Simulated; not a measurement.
# AuTmSn, PBE: a self-consistent calculation at fixed positions

Program: an electronic-structure code (development build), plane waves with its own PAW datasets. The cell is disordered. It was generated, and needn't be a real material.

## Input

Lengths are in Å, energies in eV and positions fractional. Keys for the starting density, mixing and convergence are left out.

```yaml
crystal:
  lattice:
    - [3.862835, 0.111911, -0.255536]
    - [-0.440478, 4.884364, 0.355359]
    - [0.632937, 0.573819, 4.158535]
  atoms:
    - { symbol: Au, position: [0.448053, 0.845711, 0.962334] }
    - { symbol: Tm, position: [0.858942, 0.337858, 0.126895] }
    - { symbol: Sn, position: [0.000352, 0.784527, 0.517829] }
kpoints:
  mp_grid: { grid: [5, 4, 4], shift: [0.0, 0.0, 0.5] }
magnetization:
  spin_polarized: false
scf:
  occupations: { method: fermi_dirac }
  lower_state_search: "off"
hamiltonian:
  pseudopotentials: { kind: paw }
  xc: pbe
basis:
  ecutwfc: 420
```

## Result

- Free energy: -32085.9658 eV per cell, -10695.3219 eV per atom (its zero depends on the PAW datasets)
- Energy extrapolated to zero smearing: -32085.7684 eV per cell
- Valence electrons: 56
- k-points at the start of the run: 40
- Spin: not polarised

Electrons near each atom are the smooth valence density's integral over a sphere (radii in Å: Au 1.40, Tm 1.40, Sn 1.40). The spheres may overlap, only waves up to 11 Å⁻¹ are summed, and the values aren't ionic charges.

| Atom | Electrons |
|---|---|
| Au 1 | 17.93 |
| Tm 2 | 20.89 |
| Sn 3 | 12.39 |

Long-wave Fourier components of the smooth valence density, as its integral over the cell times exp(-iG·r), in electrons:

| h k l | d, Å | Re | Im |
|---|---|---|---|
| 0 1 0 | 4.809 | 1.07 | 7.25 |
| 0 0 1 | 4.145 | 16.8 | -8.53 |
| 1 0 0 | 3.844 | 7.88 | 9.32 |
| 0 1 1 | 3.502 | -14.9 | -0.14 |
| 1 -1 0 | 3.134 | -24.0 | 1.18 |
| 1 0 1 | 2.975 | -2.20 | -3.88 |
| 1 1 0 | 2.886 | 3.66 | -17.8 |
| 0 1 -1 | 2.870 | 11.2 | -15.1 |
| 1 0 -1 | 2.684 | -19.5 | 13.0 |
| 1 1 1 | 2.622 | -9.20 | -30.0 |
| 1 -1 -1 | 2.557 | -19.9 | 5.41 |
| 1 -1 1 | 2.446 | -17.6 | 21.4 |
| 0 2 0 | 2.404 | -15.2 | 23.4 |
| 0 2 1 | 2.286 | 4.54 | 16.3 |

This state isn't known to be the ground state.
